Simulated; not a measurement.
# F8Sc2Li2, a composed functional: a self-consistent calculation at fixed positions

Program: an electronic-structure code (development build), plane waves with its own PAW datasets. The cell is strained, with displaced atoms. It was generated, and needn't be a real material.

## Input

Lengths are in Å, energies in eV and positions fractional. Keys for the starting density, mixing and convergence are left out.

```yaml
crystal:
  lattice:
    - [-0.006002, 4.879182, 0.033289]
    - [4.947216, -0.006002, 0.011369]
    - [2.459107, 2.402921, -4.947678]
  atoms:
    - { symbol: F, position: [0.10514, 0.332235, 0.917177] }
    - { symbol: F, position: [0.797853, 0.953584, 0.434652] }
    - { symbol: F, position: [0.451908, 0.75098, 0.917225] }
    - { symbol: F, position: [0.285881, 0.611202, 0.399747] }
    - { symbol: F, position: [0.892758, 0.682446, 0.07811] }
    - { symbol: F, position: [0.183595, 0.026088, 0.572194] }
    - { symbol: F, position: [0.508759, 0.241015, 0.085413] }
    - { symbol: F, position: [0.765065, 0.359628, 0.586246] }
    - { symbol: Sc, position: [0.878356, 0.630696, 0.702563] }
    - { symbol: Sc, position: [0.105809, 0.346817, 0.2387] }
    - { symbol: Li, position: [0.349709, 0.114107, 0.77941] }
    - { symbol: Li, position: [0.6346, 0.859064, 0.24012] }
kpoints:
  mp_grid: { grid: [4, 4, 4], shift: [0.0, 0.0, 0.0] }
magnetization:
  spin_polarized: false
scf:
  occupations: { method: fermi_dirac }
  lower_state_search: "off"
hamiltonian:
  pseudopotentials: { kind: paw }
  xc: { exchange: pbe, correlation: pbe }
basis:
  ecutwfc: 420
```

## Result

- Free energy: -11167.7077 eV per cell, -930.6423 eV per atom (its zero depends on the PAW datasets)
- Energy extrapolated to zero smearing: -11167.7077 eV per cell
- Valence electrons: 84
- k-points at the start of the run: 36
- Spin: not polarised

Electrons near each atom are the smooth valence density's integral over a sphere (radii in Å: F 0.96, Sc 1.40, Li 1.40). The spheres may overlap, only waves up to 11 Å⁻¹ are summed, and the values aren't ionic charges.

| Atom | Electrons |
|---|---|
| F 1 | 6.80 |
| F 2 | 6.81 |
| F 3 | 6.76 |
| F 4 | 6.76 |
| F 5 | 6.77 |
| F 6 | 6.76 |
| F 7 | 6.76 |
| F 8 | 6.79 |
| Sc 9 | 10.07 |
| Sc 10 | 10.13 |
| Li 11 | 4.08 |
| Li 12 | 4.60 |

Long-wave Fourier components of the smooth valence density, as its integral over the cell times exp(-iG·r), in electrons:

| h k l | d, Å | Re | Im |
|---|---|---|---|
| 0 0 1 | 4.970 | -1.26 | -0.56 |
| 0 1 0 | 4.437 | -8.83 | -0.11 |
| 0 1 1 | 4.421 | -10.6 | -1.50 |
| 1 0 0 | 4.403 | 10.4 | -0.72 |
| 1 0 1 | 4.356 | -10.7 | -2.73 |
| 1 -1 0 | 3.478 | -0.19 | 1.77 |
| 1 1 1 | 3.469 | -0.29 | 1.42 |
| 1 1 0 | 2.862 | -14.1 | -1.71 |
| 1 -1 -1 | 2.858 | -12.7 | 2.42 |
| 1 -1 1 | 2.841 | 13.3 | -1.38 |
| 1 1 2 | 2.828 | 12.2 | 6.38 |
| 0 1 -1 | 2.759 | -3.83 | -1.56 |
| 1 0 -1 | 2.758 | -3.53 | -4.43 |
| 0 1 2 | 2.747 | -1.88 | 2.16 |

This state isn't known to be the ground state.
